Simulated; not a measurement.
# Bi4La2Au2, a composed functional: a self-consistent calculation at fixed positions

Program: an electronic-structure code (development build), plane waves with its own PAW datasets. The cell matches entry 1561799 of the Crystallography Open Database, at 1.011 times its volume per atom.

## Input

Lengths are in Å, energies in eV and positions fractional. Keys for the starting density, mixing and convergence are left out.

```yaml
crystal:
  lattice:
    - [4.639228, 0.0, 0.0]
    - [0.0, 4.639228, 0.0]
    - [0.0, 0.0, 9.970877]
  atoms:
    - { symbol: Bi, position: [0.25, 0.25, 0.818] }
    - { symbol: Bi, position: [0.75, 0.75, 0.182] }
    - { symbol: La, position: [0.75, 0.75, 0.7622] }
    - { symbol: La, position: [0.25, 0.25, 0.2378] }
    - { symbol: Bi, position: [0.75, 0.25, 0.5] }
    - { symbol: Bi, position: [0.25, 0.75, 0.5] }
    - { symbol: Au, position: [0.75, 0.25, 0.0] }
    - { symbol: Au, position: [0.25, 0.75, 0.0] }
kpoints:
  mp_grid: { grid: [3, 3, 1], shift: [0, 0, 0] }
magnetization:
  spin_polarized: false
scf:
  occupations: { method: fermi_dirac }
hamiltonian:
  pseudopotentials: { kind: paw }
  xc: { exchange: pbe, correlation: pbe, exx: { coeff: 0.198 } }
basis:
  ecutwfc: 420
```

## Result

The hybrid ran on the mesh above. Its free energy and density were then corrected to a 4×4×2 mesh, by adding the change that a PBE run showed between the two meshes.

- Free energy: -88398.1444 eV per cell, -11049.7680 eV per atom (its zero depends on the PAW datasets)
- Valence electrons: 120
- k-points at the start of the run: 3
- Spin: not polarised

Electrons near each atom are the smooth valence density's integral over a sphere (radii in Å: Bi 1.40, La 1.40, Au 1.40). The spheres may overlap, only waves up to 11 Å⁻¹ are summed, and the values aren't ionic charges.

| Atom | Electrons |
|---|---|
| Bi 1 | 12.94 |
| Bi 2 | 12.94 |
| La 3 | 8.17 |
| La 4 | 8.17 |
| Bi 5 | 12.86 |
| Bi 6 | 12.86 |
| Au 7 | 17.89 |
| Au 8 | 17.89 |

Long-wave Fourier components of the smooth valence density, as its integral over the cell times exp(-iG·r), in electrons:

| h k l | d, Å | Re | Im |
|---|---|---|---|
| 0 0 1 | 9.971 | 21.3 | 0.00 |
| 0 0 2 | 4.985 | 25.2 | 0.00 |
| 0 1 1 | 4.206 | 6.81 | 0.00 |
| 0 1 -1 | 4.206 | -6.81 | 0.00 |
| 1 0 1 | 4.206 | 6.81 | 0.00 |
| 1 0 -1 | 4.206 | -6.81 | 0.00 |
| 0 1 2 | 3.396 | 12.0 | 0.00 |
| 0 1 -2 | 3.396 | -12.0 | 0.00 |
| 1 0 2 | 3.396 | 12.0 | 0.00 |
| 1 0 -2 | 3.396 | -12.0 | 0.00 |
| 0 0 3 | 3.324 | -10.8 | 0.00 |
| 1 1 0 | 3.280 | 16.3 | 0.00 |
| 1 -1 0 | 3.280 | -16.3 | 0.00 |
| 1 1 1 | 3.116 | 0.38 | 0.00 |

This state isn't known to be the ground state.
